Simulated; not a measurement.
# Tl13Fe, a composed functional: a self-consistent calculation at fixed positions

Program: an electronic-structure code (development build), plane waves with its own PAW datasets. The cell is a known structure type with other elements put in, at an estimated volume. It was generated, and needn't be a real material.

## Input

Lengths are in Å, energies in eV and positions fractional. Keys for the starting density, mixing and convergence are left out.

```yaml
crystal:
  lattice:
    - [4.512499, 4.719998, 5.011497]
    - [4.512499, -4.719998, 5.011497]
    - [3.808065, 0.0, -5.011497]
  atoms:
    - { symbol: Tl, position: [0.0, 0.0, 0.0] }
    - { symbol: Fe, position: [0.0, 0.0, 0.5] }
    - { symbol: Tl, position: [0.61406, 0.61406, 0.93392] }
    - { symbol: Tl, position: [0.38594, 0.38594, 0.06608] }
    - { symbol: Tl, position: [0.22002, 0.22002, 0.37074] }
    - { symbol: Tl, position: [0.77998, 0.77998, 0.62926] }
    - { symbol: Tl, position: [0.37112, 0.78158, 0.3187] }
    - { symbol: Tl, position: [0.21842, 0.62888, 0.6813] }
    - { symbol: Tl, position: [0.62888, 0.21842, 0.6813] }
    - { symbol: Tl, position: [0.78158, 0.37112, 0.3187] }
    - { symbol: Tl, position: [0.3544, 0.9965, 0.8023] }
    - { symbol: Tl, position: [0.0035, 0.6456, 0.1977] }
    - { symbol: Tl, position: [0.6456, 0.0035, 0.1977] }
    - { symbol: Tl, position: [0.9965, 0.3544, 0.8023] }
kpoints:
  mp_grid: { grid: [3, 3, 3], shift: [0.5, 0.5, 0.0] }
magnetization:
  spin_polarized: false
scf:
  occupations: { method: cold, width: 0.0276 }
  lower_state_search: "off"
hamiltonian:
  pseudopotentials: { kind: paw }
  xc: { exchange: b88, correlation: vwn5 }
basis:
  ecutwfc: 420
```

## Result

- Free energy: -155101.2707 eV per cell, -11078.6622 eV per atom (its zero depends on the PAW datasets)
- Energy extrapolated to zero smearing: -155101.2700 eV per cell
- Valence electrons: 185
- k-points at the start of the run: 10
- Spin: not polarised

Electrons near each atom are the smooth valence density's integral over a sphere (radii in Å: Tl 1.40, Fe 1.40). The spheres may overlap, only waves up to 11 Å⁻¹ are summed, and the values aren't ionic charges.

| Atom | Electrons |
|---|---|
| Tl 1 | 11.31 |
| Fe 2 | 15.15 |
| Tl 3 | 11.33 |
| Tl 4 | 11.33 |
| Tl 5 | 11.30 |
| Tl 6 | 11.30 |
| Tl 7 | 11.29 |
| Tl 8 | 11.29 |
| Tl 9 | 11.29 |
| Tl 10 | 11.29 |
| Tl 11 | 11.31 |
| Tl 12 | 11.31 |
| Tl 13 | 11.31 |
| Tl 14 | 11.31 |

Long-wave Fourier components of the smooth valence density, as its integral over the cell times exp(-iG·r), in electrons:

| h k l | d, Å | Re | Im |
|---|---|---|---|
| 1 0 0 | 7.688 | 11.2 | 0.00 |
| 0 1 0 | 7.688 | 11.2 | 0.00 |
| 1 1 0 | 6.625 | 7.44 | 0.00 |
| 0 0 1 | 6.183 | -2.93 | 0.00 |
| 0 1 -1 | 5.096 | -13.5 | 0.00 |
| 1 0 -1 | 5.096 | -13.5 | 0.00 |
| 1 1 -1 | 5.011 | -9.39 | 0.00 |
| 1 -1 0 | 4.720 | 5.15 | 0.00 |
| 1 0 1 | 4.582 | -13.8 | 0.00 |
| 0 1 1 | 4.582 | -13.8 | 0.00 |
| 1 1 1 | 4.150 | -2.89 | 0.00 |
| 1 2 0 | 4.000 | 5.87 | 0.00 |
| 2 1 0 | 4.000 | 5.87 | 0.00 |
| 2 0 0 | 3.844 | 3.97 | 0.00 |

This state isn't known to be the ground state.
